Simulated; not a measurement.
# Mg4Os4Eu4, r2SCAN +U: a self-consistent calculation at fixed positions

Program: an electronic-structure code (development build), plane waves with its own PAW datasets. The cell is a known structure type with other elements put in, at an estimated volume. It was generated, and needn't be a real material.

## Input

Lengths are in Å, energies in eV and positions fractional. Keys for the starting density, mixing and convergence are left out.

```yaml
crystal:
  lattice:
    - [7.503927, 0.0, 0.0]
    - [0.0, 4.382508, 0.0]
    - [0.0, 0.0, 8.622971]
  atoms:
    - { symbol: Mg, position: [0.1368, 0.25, 0.0623] }
    - { symbol: Mg, position: [0.3632, 0.75, 0.5623] }
    - { symbol: Mg, position: [0.6368, 0.25, 0.4377] }
    - { symbol: Mg, position: [0.8632, 0.75, 0.9377] }
    - { symbol: Os, position: [0.2748, 0.25, 0.37819] }
    - { symbol: Os, position: [0.2252, 0.75, 0.87819] }
    - { symbol: Os, position: [0.7748, 0.25, 0.12181] }
    - { symbol: Os, position: [0.7252, 0.75, 0.62181] }
    - { symbol: Eu, position: [0.0298, 0.25, 0.67711] }
    - { symbol: Eu, position: [0.4702, 0.75, 0.17711] }
    - { symbol: Eu, position: [0.5298, 0.25, 0.82289] }
    - { symbol: Eu, position: [0.9702, 0.75, 0.32289] }
kpoints:
  mp_grid: { grid: [3, 4, 2], shift: [0.5, 0.0, 0.0] }
magnetization:
  spin_polarized: false
scf:
  occupations: { method: fermi_dirac, width: 0.0231 }
hamiltonian:
  pseudopotentials: { kind: paw }
  xc: r2scan
  hubbard:
    projectors: all-electron-ortho-atomic
    sites:
      - { species: Eu, l: f, u_eff: 5.71 }
      - { species: Os, l: d, u_eff: 3.41 }
basis:
  ecutwfc: 500
```

## Result

- Free energy: -88370.1061 eV per cell, -7364.1755 eV per atom (its zero depends on the PAW datasets)
- Energy extrapolated to zero smearing: -88370.1042 eV per cell
- Valence electrons: 172
- k-points at the start of the run: 14 (the crystal's symmetry wasn't imposed)
- Spin: not polarised

Electrons near each atom are the smooth valence density's integral over a sphere (radii in Å: Mg 1.40, Os 1.40, Eu 1.40). The spheres may overlap, only waves up to 11 Å⁻¹ are summed, and the values aren't ionic charges.

| Atom | Electrons |
|---|---|
| Mg 1 | 9.05 |
| Mg 2 | 9.05 |
| Mg 3 | 9.05 |
| Mg 4 | 9.05 |
| Os 5 | 14.84 |
| Os 6 | 14.84 |
| Os 7 | 14.84 |
| Os 8 | 14.84 |
| Eu 9 | 14.51 |
| Eu 10 | 14.50 |
| Eu 11 | 14.51 |
| Eu 12 | 14.50 |

Eigenvalues of the Hubbard occupation matrices (for one spin):

- Os 5 5d: 0.72 0.77 0.79 0.81 0.82
- Os 6 5d: 0.72 0.77 0.79 0.81 0.82
- Os 7 5d: 0.72 0.77 0.79 0.81 0.82
- Os 8 5d: 0.72 0.77 0.79 0.81 0.82
- Eu 9 4f: 0.01 0.01 0.01 0.01 1.00 1.00 1.00
- Eu 10 4f: 0.01 0.01 0.01 0.01 1.00 1.00 1.00
- Eu 11 4f: 0.01 0.01 0.01 0.01 1.00 1.00 1.00
- Eu 12 4f: 0.01 0.01 0.01 0.01 1.00 1.00 1.00

Long-wave Fourier components of the smooth valence density, as its integral over the cell times exp(-iG·r), in electrons:

| h k l | d, Å | Re | Im |
|---|---|---|---|
| 1 0 1 | 5.661 | 3.26 | 0.00 |
| 1 0 -1 | 5.661 | 3.26 | 0.00 |
| 0 0 2 | 4.311 | -4.74 | 0.00 |
| 0 1 1 | 3.907 | -2.48 | 0.00 |
| 0 1 -1 | 3.907 | 2.48 | 0.00 |
| 2 0 0 | 3.752 | -5.40 | 0.00 |
| 1 0 2 | 3.738 | 20.9 | 0.00 |
| 1 0 -2 | 3.738 | -20.9 | 0.00 |
| 1 1 1 | 3.465 | 12.4 | 0.00 |
| 1 1 -1 | 3.465 | 12.4 | 0.00 |
| 1 -1 1 | 3.465 | -12.4 | 0.00 |
| 1 -1 -1 | 3.465 | -12.4 | 0.00 |
| 2 0 1 | 3.440 | 11.4 | 0.00 |
| 2 0 -1 | 3.440 | -11.4 | 0.00 |

This state isn't known to be the ground state.
